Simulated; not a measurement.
# SnHgNa2Se4, r2SCANh: a self-consistent calculation at fixed positions

Program: an electronic-structure code (development build), plane waves with its own PAW datasets. The cell is a known structure type with other elements put in, then strained and with its atoms displaced. It was generated, and needn't be a real material.

## Input

Lengths are in Å, energies in eV and positions fractional. Keys for the starting density, mixing and convergence are left out.

```yaml
crystal:
  lattice:
    - [-3.833753, 3.81836, 3.336331]
    - [3.868136, -3.821704, 3.38013]
    - [4.021019, 4.00897, -3.340213]
  atoms:
    - { symbol: Sn, position: [0.557056, 0.546664, 0.0213] }
    - { symbol: Hg, position: [0.933031, 0.985353, 0.95741] }
    - { symbol: Na, position: [0.514197, 0.037239, 0.542244] }
    - { symbol: Na, position: [0.011287, 0.442807, 0.437678] }
    - { symbol: Se, position: [0.612344, 0.594389, 0.713709] }
    - { symbol: Se, position: [0.444605, 0.142016, 0.024813] }
    - { symbol: Se, position: [0.987048, 0.946437, 0.390573] }
    - { symbol: Se, position: [0.134909, 0.471047, 0.986915] }
kpoints:
  mp_grid: { grid: [2, 2, 2], shift: [0, 0, 0] }
magnetization:
  spin_polarized: false
scf:
  occupations: { method: fermi_dirac, width: 0.0728 }
hamiltonian:
  pseudopotentials: { kind: paw }
  xc: r2scanh
basis:
  ecutwfc: 500
```

## Result

The hybrid ran on the mesh above. Its free energy and density were then corrected to a 4×4×3 mesh, by adding the change that an r2SCAN run showed between the two meshes.

- Free energy: -44756.6682 eV per cell, -5594.5835 eV per atom (its zero depends on the PAW datasets)
- Valence electrons: 116
- k-points at the start of the run: 8
- Spin: not polarised

Electrons near each atom are the smooth valence density's integral over a sphere (radii in Å: Sn 1.40, Hg 1.40, Na 1.40, Se 1.40). The spheres may overlap, only waves up to 11 Å⁻¹ are summed, and the values aren't ionic charges.

| Atom | Electrons |
|---|---|
| Sn 1 | 12.66 |
| Hg 2 | 18.88 |
| Na 3 | 8.14 |
| Na 4 | 8.16 |
| Se 5 | 15.75 |
| Se 6 | 15.16 |
| Se 7 | 15.02 |
| Se 8 | 15.11 |

Long-wave Fourier components of the smooth valence density, as its integral over the cell times exp(-iG·r), in electrons:

| h k l | d, Å | Re | Im |
|---|---|---|---|
| 0 0 1 | 5.689 | 27.2 | 5.76 |
| 1 -1 0 | 5.424 | 28.3 | 0.46 |
| 0 1 0 | 5.138 | 2.99 | -0.83 |
| 0 1 -1 | 5.099 | -0.98 | 1.83 |
| 1 0 0 | 5.092 | 4.32 | 5.78 |
| 1 0 -1 | 5.087 | 2.14 | 8.15 |
| 1 -1 -1 | 3.941 | 16.8 | -3.66 |
| 1 -1 1 | 3.910 | 10.0 | 11.6 |
| 1 1 -1 | 3.358 | -7.94 | 13.0 |
| 0 1 1 | 3.177 | -11.8 | -17.1 |
| 1 0 1 | 3.158 | -13.8 | -20.1 |
| 1 0 -2 | 3.154 | 7.46 | -46.3 |
| 0 1 -2 | 3.149 | 13.1 | -26.5 |
| 1 -2 0 | 3.084 | 12.0 | -37.3 |

This state isn't known to be the ground state.
